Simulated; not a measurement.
# F6TiTa, PBEsol +U: a self-consistent calculation at fixed positions

Program: an electronic-structure code (development build), plane waves with its own PAW datasets. The cell is a known structure type with other elements put in, at an estimated volume. It was generated, and needn't be a real material.

## Input

Lengths are in Å, energies in eV and positions fractional. Keys for the starting density, mixing and convergence are left out.

```yaml
crystal:
  lattice:
    - [5.150185, 0.0, 0.0]
    - [-2.45556, 4.52823, 0.0]
    - [-0.125541, -2.991329, 4.808266]
  atoms:
    - { symbol: F, position: [0.5802, 0.4397, 0.7236] }
    - { symbol: F, position: [0.4198, 0.5603, 0.2764] }
    - { symbol: Ti, position: [0.5, 0.0, 0.5] }
    - { symbol: F, position: [0.2685, 0.8775, 0.7277] }
    - { symbol: F, position: [0.7315, 0.1225, 0.2723] }
    - { symbol: F, position: [0.8632, 0.1258, 0.7329] }
    - { symbol: F, position: [0.1368, 0.8742, 0.2671] }
    - { symbol: Ta, position: [0.0, 0.0, 0.0] }
kpoints:
  mp_grid: { grid: [4, 5, 4], shift: [0.5, 0.5, 0.0] }
magnetization:
  spin_polarized: false
scf:
  occupations: { method: fermi_dirac, width: 0.0788 }
  lower_state_search: "off"
hamiltonian:
  pseudopotentials: { kind: paw }
  xc: pbesol
  hubbard:
    projectors: all-electron-ortho-atomic
    sites: [{ species: Ta, l: d, u_eff: 3.31 }]
basis:
  ecutwfc: 420
```

## Result

- Free energy: -17084.9508 eV per cell, -2135.6188 eV per atom (its zero depends on the PAW datasets)
- Energy extrapolated to zero smearing: -17084.8814 eV per cell
- Valence electrons: 67
- k-points at the start of the run: 40
- Spin: not polarised

Electrons near each atom are the smooth valence density's integral over a sphere (radii in Å: F 0.96, Ti 1.40, Ta 1.40). The spheres may overlap, only waves up to 11 Å⁻¹ are summed, and the values aren't ionic charges.

| Atom | Electrons |
|---|---|
| F 1 | 6.74 |
| F 2 | 6.74 |
| Ti 3 | 12.53 |
| F 4 | 6.74 |
| F 5 | 6.74 |
| F 6 | 6.75 |
| F 7 | 6.75 |
| Ta 8 | 10.94 |

Eigenvalues of the Hubbard occupation matrices (for one spin):

- Ta 8 5d: 0.10 0.15 0.19 0.20 0.97

Long-wave Fourier components of the smooth valence density, as its integral over the cell times exp(-iG·r), in electrons:

| h k l | d, Å | Re | Im |
|---|---|---|---|
| 0 0 1 | 4.808 | -5.21 | 0.00 |
| 0 1 -1 | 4.313 | -5.09 | 0.00 |
| 1 0 0 | 4.313 | -4.44 | 0.00 |
| 1 -1 0 | 4.244 | -2.97 | 0.00 |
| 0 1 0 | 3.845 | 22.4 | 0.00 |
| 1 0 -1 | 3.844 | 20.6 | 0.00 |
| 1 -1 1 | 3.753 | 21.2 | 0.00 |
| 0 1 -2 | 2.813 | 8.83 | 0.00 |
| 1 0 1 | 2.813 | 11.2 | 0.00 |
| 1 -1 -1 | 2.811 | 8.73 | 0.00 |
| 1 -2 1 | 2.575 | -2.05 | 0.00 |
| 2 -1 0 | 2.574 | -3.63 | 0.00 |
| 0 1 1 | 2.439 | 2.28 | 0.00 |
| 1 0 -2 | 2.439 | 1.60 | 0.00 |

This state isn't known to be the ground state.
